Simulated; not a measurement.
# BiNiO6Sr2, PBE: a self-consistent calculation at fixed positions

Program: an electronic-structure code (development build), plane waves with its own PAW datasets. The cell is a known structure type with other elements put in, then strained and with its atoms displaced. It was generated, and needn't be a real material.

## Input

Lengths are in Å, energies in eV and positions fractional. Keys for the starting density, mixing and convergence are left out.

```yaml
crystal:
  lattice:
    - [-0.112242, 5.783987, -0.102346]
    - [5.713113, -0.112242, -0.093316]
    - [2.867058, 2.908941, -4.319616]
  atoms:
    - { symbol: Bi, position: [0.498286, 0.491686, 0.001928] }
    - { symbol: Ni, position: [0.979659, 0.988391, 0.018839] }
    - { symbol: O, position: [0.260627, 0.290077, 0.98973] }
    - { symbol: O, position: [0.288657, 0.769729, 0.000111] }
    - { symbol: O, position: [0.785574, 0.71549, 0.994392] }
    - { symbol: O, position: [0.702394, 0.218918, 0.013053] }
    - { symbol: O, position: [0.261701, 0.250111, 0.492903] }
    - { symbol: O, position: [0.738899, 0.733365, 0.516758] }
    - { symbol: Sr, position: [0.763502, 0.246283, 0.496242] }
    - { symbol: Sr, position: [0.257081, 0.754994, 0.494456] }
kpoints:
  mp_grid: { grid: [4, 4, 4], shift: [0.0, 0.5, 0.5] }
magnetization:
  spin_polarized: false
scf:
  occupations: { method: fermi_dirac }
  lower_state_search: "off"
hamiltonian:
  pseudopotentials: { kind: paw }
  xc: pbe
basis:
  ecutwfc: 420
```

## Result

- Free energy: -28728.4170 eV per cell, -2872.8417 eV per atom (its zero depends on the PAW datasets)
- Energy extrapolated to zero smearing: -28728.3498 eV per cell
- Valence electrons: 89
- k-points at the start of the run: 32
- Spin: not polarised

Electrons near each atom are the smooth valence density's integral over a sphere (radii in Å: Bi 1.40, Ni 1.38, O 0.95, Sr 1.40). The spheres may overlap, only waves up to 11 Å⁻¹ are summed, and the values aren't ionic charges.

| Atom | Electrons |
|---|---|
| Bi 1 | 13.86 |
| Ni 2 | 17.33 |
| O 3 | 5.79 |
| O 4 | 5.63 |
| O 5 | 5.65 |
| O 6 | 5.68 |
| O 7 | 5.62 |
| O 8 | 5.65 |
| Sr 9 | 7.97 |
| Sr 10 | 7.98 |

Long-wave Fourier components of the smooth valence density, as its integral over the cell times exp(-iG·r), in electrons:

| h k l | d, Å | Re | Im |
|---|---|---|---|
| 1 0 1 | 4.849 | 2.75 | 0.11 |
| 0 1 1 | 4.802 | 3.03 | -1.24 |
| 1 0 0 | 4.689 | 1.99 | 1.60 |
| 0 1 0 | 4.656 | 3.72 | 0.65 |
| 0 0 1 | 4.218 | 23.1 | -1.89 |
| 1 -1 0 | 4.144 | 22.6 | -0.58 |
| 1 1 1 | 3.982 | 22.3 | 3.79 |
| 1 1 2 | 2.967 | 20.7 | 0.20 |
| 1 -1 1 | 2.959 | 20.6 | -0.99 |
| 1 -1 -1 | 2.954 | 20.4 | -0.32 |
| 2 0 1 | 2.889 | 21.9 | 2.66 |
| 0 2 1 | 2.854 | 21.6 | 1.47 |
| 1 1 0 | 2.829 | 19.4 | 3.95 |
| 1 0 2 | 2.565 | 6.01 | -1.27 |

This state isn't known to be the ground state.
